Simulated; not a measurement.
# Sr12Ga4N12, PBE: a self-consistent calculation at fixed positions

Program: an electronic-structure code (development build), plane waves with its own PAW datasets. The cell is disordered. It was generated, and needn't be a real material.

## Input

Lengths are in Å, energies in eV and positions fractional. Keys for the starting density, mixing and convergence are left out.

```yaml
crystal:
  lattice:
    - [7.005299, -0.54409, -0.496943]
    - [-1.080513, 10.118017, -0.919109]
    - [-1.900963, -0.38703, 8.558885]
  atoms:
    - { symbol: Sr, position: [0.748343, 0.895702, 0.635503] }
    - { symbol: Sr, position: [0.724161, 0.613074, 0.122052] }
    - { symbol: Sr, position: [0.056115, 0.688388, 0.621185] }
    - { symbol: Sr, position: [0.930043, 0.307918, 0.878103] }
    - { symbol: Sr, position: [0.528272, 0.156294, 0.576509] }
    - { symbol: Sr, position: [0.497953, 0.820541, 0.894536] }
    - { symbol: Sr, position: [0.78994, 0.109004, 0.12267] }
    - { symbol: Sr, position: [0.227877, 0.603314, 0.057614] }
    - { symbol: Sr, position: [0.476851, 0.913428, 0.266875] }
    - { symbol: Sr, position: [0.521128, 0.463049, 0.385517] }
    - { symbol: Sr, position: [0.297601, 0.156065, 0.064769] }
    - { symbol: Sr, position: [0.040992, 0.142213, 0.535956] }
    - { symbol: Ga, position: [0.94364, 0.401834, 0.563188] }
    - { symbol: Ga, position: [0.877921, 0.743857, 0.885454] }
    - { symbol: Ga, position: [0.889759, 0.877317, 0.331246] }
    - { symbol: Ga, position: [0.140743, 0.738188, 0.32736] }
    - { symbol: "N", position: [0.949131, 0.453476, 0.23742] }
    - { symbol: "N", position: [0.440538, 0.705546, 0.450412] }
    - { symbol: "N", position: [0.244748, 0.381393, 0.524364] }
    - { symbol: "N", position: [0.210389, 0.967452, 0.40606] }
    - { symbol: "N", position: [0.608333, 0.298061, 0.001729] }
    - { symbol: "N", position: [0.332951, 0.459068, 0.839552] }
    - { symbol: "N", position: [0.260939, 0.221321, 0.350596] }
    - { symbol: "N", position: [0.070419, 0.315867, 0.281563] }
    - { symbol: "N", position: [0.109171, 0.834947, 0.09704] }
    - { symbol: "N", position: [0.229126, 0.94656, 0.618272] }
    - { symbol: "N", position: [0.811213, 0.530683, 0.823379] }
    - { symbol: "N", position: [0.62284, 0.640309, 0.652807] }
kpoints:
  mp_grid: { grid: [3, 2, 2], shift: [0.0, 0.0, 0.5] }
magnetization:
  spin_polarized: false
scf:
  occupations: { method: methfessel_paxton, width: 0.0798 }
  lower_state_search: "off"
hamiltonian:
  pseudopotentials: { kind: paw }
  xc: pbe
basis:
  ecutwfc: 420
```

## Result

- Free energy: -62247.1788 eV per cell, -2223.1135 eV per atom (its zero depends on the PAW datasets)
- Energy extrapolated to zero smearing: -62247.1802 eV per cell
- Valence electrons: 232
- k-points at the start of the run: 6
- Spin: not polarised

Electrons near each atom are the smooth valence density's integral over a sphere (radii in Å: Sr 1.40, Ga 1.40, N 1.02). The spheres may overlap, only waves up to 11 Å⁻¹ are summed, and the values aren't ionic charges.

| Atom | Electrons |
|---|---|
| Sr 1 | 8.21 |
| Sr 2 | 8.14 |
| Sr 3 | 8.11 |
| Sr 4 | 8.12 |
| Sr 5 | 8.10 |
| Sr 6 | 8.12 |
| Sr 7 | 8.15 |
| Sr 8 | 8.18 |
| Sr 9 | 8.27 |
| Sr 10 | 8.08 |
| Sr 11 | 8.08 |
| Sr 12 | 8.20 |
| Ga 13 | 11.87 |
| Ga 14 | 12.28 |
| Ga 15 | 12.17 |
| Ga 16 | 12.17 |
| N 17 | 4.39 |
| N 18 | 4.50 |
| N 19 | 4.37 |
| N 20 | 4.61 |
| N 21 | 4.39 |
| N 22 | 4.28 |
| N 23 | 4.56 |
| N 24 | 4.49 |
| N 25 | 4.57 |
| N 26 | 4.48 |
| N 27 | 4.46 |
| N 28 | 4.39 |

Long-wave Fourier components of the smooth valence density, as the integral over the cell of the density times exp(-iG·r), in electrons:

| h k l | d, Å | Re | Im |
|---|---|---|---|
| 0 1 0 | 9.918 | -3.49 | 22.5 |
| 0 0 1 | 8.305 | -17.3 | -15.8 |
| 0 1 -1 | 6.965 | -10.3 | 17.8 |
| 1 0 0 | 6.601 | 28.1 | 1.81 |
| 1 0 -1 | 6.170 | 9.02 | 14.6 |
| 1 -1 0 | 6.140 | -1.61 | -6.91 |
| 0 1 1 | 5.901 | -4.33 | -6.48 |
| 1 -1 -1 | 5.431 | -0.27 | -2.61 |
| 1 1 -1 | 5.066 | -9.42 | 18.7 |
| 1 1 0 | 5.019 | -13.2 | 1.13 |
| 0 2 0 | 4.959 | -21.9 | 13.1 |
| 0 2 -1 | 4.610 | -14.0 | -13.7 |
| 1 -1 1 | 4.557 | -7.17 | -3.51 |
| 1 0 1 | 4.535 | -25.6 | 11.7 |

This state isn't known to be the ground state.
